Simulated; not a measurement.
# Ag2Sc2O4, a composed functional: a self-consistent calculation at fixed positions

Program: an electronic-structure code (development build), plane waves with its own PAW datasets. The cell is a crystal's, with a point defect. It was generated, and needn't be a real material.

## Input

Lengths are in Å, energies in eV and positions fractional. Keys for the starting density, mixing and convergence are left out.

```yaml
crystal:
  lattice:
    - [1.64613, 2.837456, 0.028231]
    - [-1.686794, 2.860934, 0.008456]
    - [0.075763, 0.081151, 12.924134]
  atoms:
    - { symbol: Ag, position: [0.301189, 0.393958, 0.254614] }
    - { symbol: Sc, position: [0.677119, 0.571387, 0.764391] }
    - { symbol: Sc, position: [0.959002, 0.01329, 0.994854] }
    - { symbol: Ag, position: [0.9577, 0.974267, 0.508131] }
    - { symbol: O, position: [0.328153, 0.294132, 0.079456] }
    - { symbol: O, position: [0.659039, 0.663374, 0.593791] }
    - { symbol: O, position: [0.316878, 0.334603, 0.422556] }
    - { symbol: O, position: [0.567957, 0.714502, 0.910931] }
kpoints:
  mp_grid: { grid: [6, 6, 2], shift: [0.0, 0.5, 0.5] }
magnetization:
  spin_polarized: false
scf:
  occupations: { method: fermi_dirac, width: 0.0106 }
  lower_state_search: "off"
hamiltonian:
  pseudopotentials: { kind: paw }
  xc: { exchange: slater, correlation: lyp }
basis:
  ecutwfc: 420
```

## Result

- Free energy: -21132.8305 eV per cell, -2641.6038 eV per atom (its zero depends on the PAW datasets)
- Energy extrapolated to zero smearing: -21132.8304 eV per cell
- Valence electrons: 84
- k-points at the start of the run: 36
- Spin: not polarised

Electrons near each atom are the smooth valence density's integral over a sphere (radii in Å: Ag 1.40, Sc 1.40, O 0.95). The spheres may overlap, only waves up to 11 Å⁻¹ are summed, and the values aren't ionic charges.

| Atom | Electrons |
|---|---|
| Ag 1 | 17.86 |
| Sc 2 | 9.78 |
| Sc 3 | 9.84 |
| Ag 4 | 18.14 |
| O 5 | 5.57 |
| O 6 | 5.49 |
| O 7 | 5.43 |
| O 8 | 5.70 |

Long-wave Fourier components of the smooth valence density, as the integral over the cell of the density times exp(-iG·r), in electrons:

| h k l | d, Å | Re | Im |
|---|---|---|---|
| 0 0 1 | 12.923 | -7.49 | -5.91 |
| 0 0 2 | 6.461 | 10.9 | 1.29 |
| 0 0 3 | 4.308 | -7.63 | 10.6 |
| 0 0 4 | 3.231 | 29.0 | -5.34 |
| 0 1 0 | 2.895 | -3.58 | -3.31 |
| 1 0 0 | 2.859 | 0.88 | -3.66 |
| 1 1 0 | 2.849 | 4.53 | 9.67 |
| 0 1 -1 | 2.827 | 13.8 | -6.53 |
| 0 1 1 | 2.822 | -22.2 | 2.85 |
| 1 0 1 | 2.801 | -30.8 | -1.83 |
| 1 1 1 | 2.789 | 19.4 | 0.37 |
| 1 0 -1 | 2.782 | 15.6 | -2.51 |
| 1 1 -1 | 2.775 | -28.5 | -11.4 |
| 0 1 -2 | 2.646 | 28.4 | 6.73 |

This state isn't known to be the ground state.
